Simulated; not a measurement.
# Ti2P2Sb2, a composed functional: a self-consistent calculation at fixed positions

Program: an electronic-structure code (development build), plane waves with its own PAW datasets. The cell is a known structure type with other elements put in, then strained and with its atoms displaced. It was generated, and needn't be a real material.

## Input

Lengths are in Å, energies in eV and positions fractional. Keys for the starting density, mixing and convergence are left out.

```yaml
crystal:
  lattice:
    - [-0.079745, 4.991517, 0.132606]
    - [3.523809, -0.054281, -0.003455]
    - [1.728217, 2.307013, -6.266109]
  atoms:
    - { symbol: Ti, position: [0.131963, 0.635501, 0.755955] }
    - { symbol: Ti, position: [0.869474, 0.41716, 0.233194] }
    - { symbol: P, position: [0.250717, 0.007757, 0.974411] }
    - { symbol: P, position: [0.774866, 0.948672, 0.978355] }
    - { symbol: Sb, position: [0.314881, 0.246836, 0.435585] }
    - { symbol: Sb, position: [0.710852, 0.722845, 0.603479] }
kpoints:
  mp_grid: { grid: [4, 5, 3], shift: [0.0, 0.0, 0.5] }
magnetization:
  spin_polarized: false
scf:
  occupations: { method: gaussian, width: 0.0603 }
  lower_state_search: "off"
hamiltonian:
  pseudopotentials: { kind: paw }
  xc:
    exchange: { pbe: { weight: 1.0, kappa: 0.456, mu: 0.2257 } }
    correlation: { pbe: { weight: 1.0, beta: 0.0462 } }
basis:
  ecutwfc: 420
```

## Result

- Free energy: -19483.4097 eV per cell, -3247.2349 eV per atom (its zero depends on the PAW datasets)
- Energy extrapolated to zero smearing: -19483.4038 eV per cell
- Valence electrons: 64
- k-points at the start of the run: 31
- Spin: not polarised

Electrons near each atom are the smooth valence density's integral over a sphere (radii in Å: Ti 1.40, P 1.39, Sb 1.40). The spheres may overlap, only waves up to 11 Å⁻¹ are summed, and the values aren't ionic charges.

| Atom | Electrons |
|---|---|
| Ti 1 | 11.39 |
| Ti 2 | 10.99 |
| P 3 | 4.63 |
| P 4 | 4.68 |
| Sb 5 | 13.32 |
| Sb 6 | 13.28 |

Long-wave Fourier components of the smooth valence density, as its integral over the cell times exp(-iG·r), in electrons:

| h k l | d, Å | Re | Im |
|---|---|---|---|
| 0 0 1 | 6.324 | -13.0 | 4.00 |
| 1 0 0 | 4.722 | 5.95 | 0.44 |
| 1 0 1 | 4.557 | 10.8 | 1.47 |
| 0 1 1 | 3.394 | -15.3 | 2.91 |
| 0 1 0 | 3.393 | -9.37 | 2.64 |
| 1 0 -1 | 3.305 | 3.90 | 0.88 |
| 0 0 2 | 3.162 | -2.40 | -2.10 |
| 1 0 2 | 3.139 | 3.46 | -4.35 |
| 1 -1 0 | 2.920 | 3.52 | -5.51 |
| 1 1 1 | 2.835 | 2.63 | 0.07 |
| 0 1 2 | 2.704 | 24.8 | -1.81 |
| 0 1 -1 | 2.702 | 19.1 | 0.49 |
| 1 -1 -1 | 2.683 | -9.89 | 0.52 |
| 1 -1 1 | 2.620 | -16.4 | 3.81 |

This state isn't known to be the ground state.
